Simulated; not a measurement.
# PdHgCl6Cs2, PBE: a self-consistent calculation at fixed positions

Program: an electronic-structure code (development build), plane waves with its own PAW datasets. The cell is disordered. It was generated, and needn't be a real material.

## Input

Lengths are in Å, energies in eV and positions fractional. Keys for the starting density, mixing and convergence are left out.

```yaml
crystal:
  lattice:
    - [6.485816, -0.146487, -0.060857]
    - [-0.443401, 7.15781, -0.448012]
    - [0.946782, -0.060959, 6.608013]
  atoms:
    - { symbol: Pd, position: [0.855322, 0.679725, 0.504555] }
    - { symbol: Hg, position: [0.145085, 0.537455, 0.753842] }
    - { symbol: Cl, position: [0.126677, 0.621209, 0.156763] }
    - { symbol: Cl, position: [0.947673, 0.142502, 0.859618] }
    - { symbol: Cs, position: [0.647595, 0.755419, 0.037021] }
    - { symbol: Cs, position: [0.031681, 0.186598, 0.352546] }
    - { symbol: Cl, position: [0.586869, 0.965466, 0.600994] }
    - { symbol: Cl, position: [0.274959, 0.800219, 0.454774] }
    - { symbol: Cl, position: [0.623976, 0.278232, 0.095523] }
    - { symbol: Cl, position: [0.341547, 0.085755, 0.902123] }
kpoints:
  mp_grid: { grid: [3, 3, 3], shift: [0.5, 0.5, 0.5] }
magnetization:
  spin_polarized: false
scf:
  occupations: { method: fermi_dirac }
  lower_state_search: "off"
hamiltonian:
  pseudopotentials: { kind: paw }
  xc: pbe
basis:
  ecutwfc: 420
```

## Result

- Free energy: -38608.7779 eV per cell, -3860.8778 eV per atom (its zero depends on the PAW datasets)
- Energy extrapolated to zero smearing: -38608.6723 eV per cell
- Valence electrons: 98
- k-points at the start of the run: 14
- Spin: not polarised

Electrons near each atom are the smooth valence density's integral over a sphere (radii in Å: Pd 1.40, Hg 1.40, Cl 1.28, Cs 1.40). The spheres may overlap, only waves up to 11 Å⁻¹ are summed, and the values aren't ionic charges.

| Atom | Electrons |
|---|---|
| Pd 1 | 16.94 |
| Hg 2 | 18.46 |
| Cl 3 | 6.14 |
| Cl 4 | 6.07 |
| Cs 5 | 6.69 |
| Cs 6 | 6.70 |
| Cl 7 | 6.11 |
| Cl 8 | 6.11 |
| Cl 9 | 6.10 |
| Cl 10 | 6.07 |

Long-wave Fourier components of the smooth valence density, as its integral over the cell times exp(-iG·r), in electrons:

| h k l | d, Å | Re | Im |
|---|---|---|---|
| 0 1 0 | 7.143 | -10.0 | 17.0 |
| 0 0 1 | 6.601 | -6.68 | 12.8 |
| 1 0 0 | 6.413 | 19.7 | -3.17 |
| 0 1 -1 | 5.025 | 3.44 | -12.0 |
| 1 -1 0 | 4.958 | -14.6 | 3.42 |
| 1 0 1 | 4.922 | -1.59 | -0.31 |
| 0 1 1 | 4.689 | 0.57 | -24.0 |
| 1 1 0 | 4.606 | -20.7 | 12.0 |
| 1 0 -1 | 4.333 | -20.1 | -11.6 |
| 1 -1 1 | 4.276 | -11.7 | -1.78 |
| 1 1 1 | 3.862 | 0.10 | -11.8 |
| 1 -1 -1 | 3.712 | 8.54 | 15.1 |
| 1 1 -1 | 3.697 | 21.2 | 10.9 |
| 0 2 0 | 3.572 | -4.89 | -25.5 |

This state isn't known to be the ground state.
